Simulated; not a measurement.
# NGe3Cl3Cd2Ba, PBE: a self-consistent calculation at fixed positions

Program: an electronic-structure code (development build), plane waves with its own PAW datasets. The cell is a stack of two films. It was generated, and needn't be a real material.

## Input

Lengths are in Å, energies in eV and positions fractional. Keys for the starting density, mixing and convergence are left out.

```yaml
crystal:
  lattice:
    - [4.631831, 0.007464, -0.007199]
    - [-0.007464, -4.80484, 0.009987]
    - [-0.016701, -0.02317, 11.037008]
  atoms:
    - { symbol: "N", position: [0.618586, 0.236046, 0.121311] }
    - { symbol: Ge, position: [0.148643, 0.768046, 0.343006] }
    - { symbol: Cl, position: [0.149018, 0.238596, 0.128561] }
    - { symbol: Cl, position: [0.651589, 0.229751, 0.330351] }
    - { symbol: Cl, position: [0.635613, 0.738676, 0.117069] }
    - { symbol: Ge, position: [0.394442, 0.79766, 0.922304] }
    - { symbol: Ge, position: [0.387824, 0.78883, 0.695011] }
    - { symbol: Cd, position: [0.912686, 0.786193, 0.551028] }
    - { symbol: Cd, position: [0.404269, 0.286504, 0.553869] }
    - { symbol: Ba, position: [0.894426, 0.290818, 0.813954] }
kpoints:
  mp_grid: { grid: [4, 4, 2], shift: [0.0, 0.0, 0.5] }
magnetization:
  spin_polarized: false
scf:
  occupations: { method: fermi_dirac }
  lower_state_search: "off"
hamiltonian:
  pseudopotentials: { kind: paw }
  xc: pbe
basis:
  ecutwfc: 420
```

## Result

- Free energy: -38962.0853 eV per cell, -3896.2085 eV per atom (its zero depends on the PAW datasets)
- Energy extrapolated to zero smearing: -38961.9788 eV per cell
- Valence electrons: 118
- k-points at the start of the run: 16
- Spin: not polarised

Electrons near each atom are the smooth valence density's integral over a sphere (radii in Å: N 1.02, Ge 1.40, Cl 1.28, Cd 1.40, Ba 1.40). The spheres may overlap, only waves up to 11 Å⁻¹ are summed, and the values aren't ionic charges.

| Atom | Electrons |
|---|---|
| N 1 | 4.25 |
| Ge 2 | 12.34 |
| Cl 3 | 6.08 |
| Cl 4 | 6.09 |
| Cl 5 | 6.08 |
| Ge 6 | 12.70 |
| Ge 7 | 12.89 |
| Cd 8 | 18.80 |
| Cd 9 | 18.66 |
| Ba 10 | 7.35 |

Long-wave Fourier components of the smooth valence density, as its integral over the cell times exp(-iG·r), in electrons:

| h k l | d, Å | Re | Im |
|---|---|---|---|
| 0 0 1 | 11.037 | -23.2 | 10.2 |
| 0 0 2 | 5.518 | 13.0 | -14.0 |
| 0 1 0 | 4.805 | 7.13 | 18.9 |
| 1 0 0 | 4.632 | -12.4 | -14.4 |
| 0 1 1 | 4.412 | -7.76 | -1.98 |
| 0 1 -1 | 4.399 | 9.18 | -3.81 |
| 1 0 -1 | 4.276 | -13.5 | 12.6 |
| 1 0 1 | 4.266 | -3.54 | -6.24 |
| 0 0 3 | 3.679 | -4.29 | 17.7 |
| 0 1 2 | 3.631 | -8.79 | 1.20 |
| 0 1 -2 | 3.616 | 8.48 | -1.80 |
| 1 0 -2 | 3.553 | -6.99 | -5.85 |
| 1 0 2 | 3.542 | 3.58 | 8.78 |
| 1 -1 0 | 3.340 | -6.25 | -12.3 |

This state isn't known to be the ground state.
